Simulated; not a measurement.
# Si4Mn4Nd2, r2SCAN: a self-consistent calculation at fixed positions

Program: an electronic-structure code (development build), plane waves with its own PAW datasets. The cell matches entry 1541143 of the Crystallography Open Database, at 0.980 times its volume per atom.

## Input

Lengths are in Å, energies in eV and positions fractional. Keys for the starting density, mixing and convergence are left out.

```yaml
crystal:
  lattice:
    - [0.0, 0.0, 10.64218266]
    - [3.97542527, 0.0, 0.0]
    - [0.0, 3.97542527, 0.0]
  atoms:
    - { symbol: Si, position: [0.378, 0.0, 0.0], spin: 0.6 }
    - { symbol: Si, position: [0.878, 0.5, 0.5], spin: 0.6 }
    - { symbol: Si, position: [0.122, 0.5, 0.5], spin: 0.6 }
    - { symbol: Si, position: [0.622, 0.0, 0.0], spin: 0.6 }
    - { symbol: Mn, position: [0.25, 0.0, 0.5], spin: 2.78 }
    - { symbol: Mn, position: [0.75, 0.5, 0.0], spin: 2.78 }
    - { symbol: Mn, position: [0.25, 0.5, 0.0], spin: -2.78 }
    - { symbol: Mn, position: [0.75, 0.0, 0.5], spin: 2.78 }
    - { symbol: Nd, position: [0.0, 0.0, 0.0], spin: 3.98 }
    - { symbol: Nd, position: [0.5, 0.5, 0.5], spin: 3.98 }
kpoints:
  mp_grid: { grid: [2, 5, 5], shift: [0.5, 0.5, 0.5] }
magnetization:
  spin_polarized: true
scf:
  occupations: { method: fermi_dirac, width: 0.0211 }
  lower_state_search: "off"
hamiltonian:
  pseudopotentials: { kind: paw }
  xc: r2scan
basis:
  ecutwfc: 500
```

## Result

- Free energy: -32868.4916 eV per cell, -3286.8492 eV per atom (its zero depends on the PAW datasets)
- Valence electrons: 104
- Spin: collinear
- Total spin moment of the cell: about 10.7 μB

Electrons near each atom are the smooth valence density's integral over a sphere (radii in Å: Si 1.40, Mn 1.40, Nd 1.40). The spheres may overlap, only waves up to 11 Å⁻¹ are summed, and the values aren't ionic charges. The spin moments are the program's own, from other spheres that don't overlap.

| Atom | Electrons | Spin moment, μB |
|---|---|---|
| Si 1 | 3.74 | -0.03 |
| Si 2 | 3.69 | -0.13 |
| Si 3 | 3.74 | -0.03 |
| Si 4 | 3.69 | -0.13 |
| Mn 5 | 14.65 | 3.11 |
| Mn 6 | 14.67 | 2.47 |
| Mn 7 | 14.64 | -3.24 |
| Mn 8 | 14.69 | 2.30 |
| Nd 9 | 11.54 | 3.08 |
| Nd 10 | 11.54 | 3.08 |

Long-wave Fourier components of the smooth valence density, as its integral over the cell times exp(-iG·r), in electrons:

| h k l | d, Å | Re | Im |
|---|---|---|---|
| 1 0 0 | 10.642 | 0.00 | 0.04 |
| 2 0 0 | 5.321 | -31.1 | 0.00 |
| 1 0 1 | 3.724 | 11.4 | -0.01 |
| 1 0 -1 | 3.724 | 11.4 | -0.01 |
| 1 1 0 | 3.724 | 11.4 | 0.01 |
| 1 -1 0 | 3.724 | 11.4 | 0.01 |
| 3 0 0 | 3.547 | 0.00 | -0.09 |
| 2 0 1 | 3.185 | 0.01 | 0.07 |
| 2 0 -1 | 3.185 | 0.01 | 0.07 |
| 2 1 0 | 3.185 | -0.01 | 0.07 |
| 2 -1 0 | 3.185 | -0.01 | 0.07 |
| 0 1 1 | 2.811 | -24.4 | 0.00 |
| 0 1 -1 | 2.811 | -24.4 | 0.00 |
| 1 1 1 | 2.718 | 0.00 | -0.03 |

A later search on this cell and these settings reached a state 31 meV per atom lower, so the state above isn't the ground state. An open f shell has many self-consistent states, and a run often ends in a higher one.
